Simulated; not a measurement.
# Ir2Se2, r2SCAN with spin-orbit coupling: a self-consistent calculation at fixed positions

Program: an electronic-structure code (development build), plane waves with its own PAW datasets. The cell is a known structure type with other elements put in, at an estimated volume. It was generated, and needn't be a real material.

## Input

Lengths are in Å, energies in eV and positions fractional. Keys for the starting density, mixing and convergence are left out.

```yaml
crystal:
  lattice:
    - [1.746871, 3.025665, 0.0]
    - [-1.746871, 3.025665, 0.0]
    - [0.0, 0.0, 6.842416]
  atoms:
    - { symbol: Ir, position: [0.0, 0.0, 0.0], spin: 1, spin_axis: [0.0, 0.0, 1.0] }
    - { symbol: Ir, position: [0.0, 0.0, 0.5], spin: 1, spin_axis: [0.0, 0.0, 1.0] }
    - { symbol: Se, position: [0.3333, 0.3334, 0.25] }
    - { symbol: Se, position: [0.3333, 0.3334, 0.75] }
kpoints:
  mp_grid: { grid: [6, 6, 3], shift: [0.0, 0.0, 0.0] }
magnetization:
  noncollinear: true
  spin_orbit: true
scf:
  occupations: { method: fermi_dirac }
hamiltonian:
  pseudopotentials: { kind: paw_fr }
  xc: r2scan
basis:
  ecutwfc: 500
```

## Result

- Free energy: -34794.9279 eV per cell, -8698.7320 eV per atom (its zero depends on the PAW datasets)
- Energy extrapolated to zero smearing: -34794.8557 eV per cell
- Valence electrons: 66
- k-points at the start of the run: 42
- Spin: spinor wavefunctions, with every site's spin moment under 0.01 μB

Electrons near each atom are the smooth valence density's integral over a sphere (radii in Å: Ir 1.40, Se 1.40). The spheres may overlap, only waves up to 11 Å⁻¹ are summed, and the values aren't ionic charges.

| Atom | Electrons |
|---|---|
| Ir 1 | 15.85 |
| Ir 2 | 15.85 |
| Se 3 | 15.17 |
| Se 4 | 15.17 |

Long-wave Fourier components of the smooth valence density, as its integral over the cell times exp(-iG·r), in electrons:

| h k l | d, Å | Re | Im |
|---|---|---|---|
| 0 0 2 | 3.421 | -0.92 | 0.00 |
| 0 1 0 | 3.026 | 9.20 | -18.8 |
| 1 0 0 | 3.026 | 9.21 | -18.8 |
| 1 1 0 | 3.026 | 9.21 | 18.8 |
| 0 1 2 | 2.267 | 22.8 | 15.2 |
| 0 1 -2 | 2.267 | 22.8 | 15.2 |
| 1 0 2 | 2.267 | 22.8 | 15.2 |
| 1 0 -2 | 2.267 | 22.8 | 15.2 |
| 1 1 2 | 2.267 | 22.8 | -15.2 |
| 1 1 -2 | 2.267 | 22.8 | -15.2 |
| 1 2 0 | 1.747 | 22.2 | -0.01 |
| 1 -1 0 | 1.747 | 22.2 | 0.01 |
| 2 1 0 | 1.747 | 22.2 | 0.00 |
| 0 0 4 | 1.711 | 21.5 | 0.00 |

This state isn't known to be the ground state.
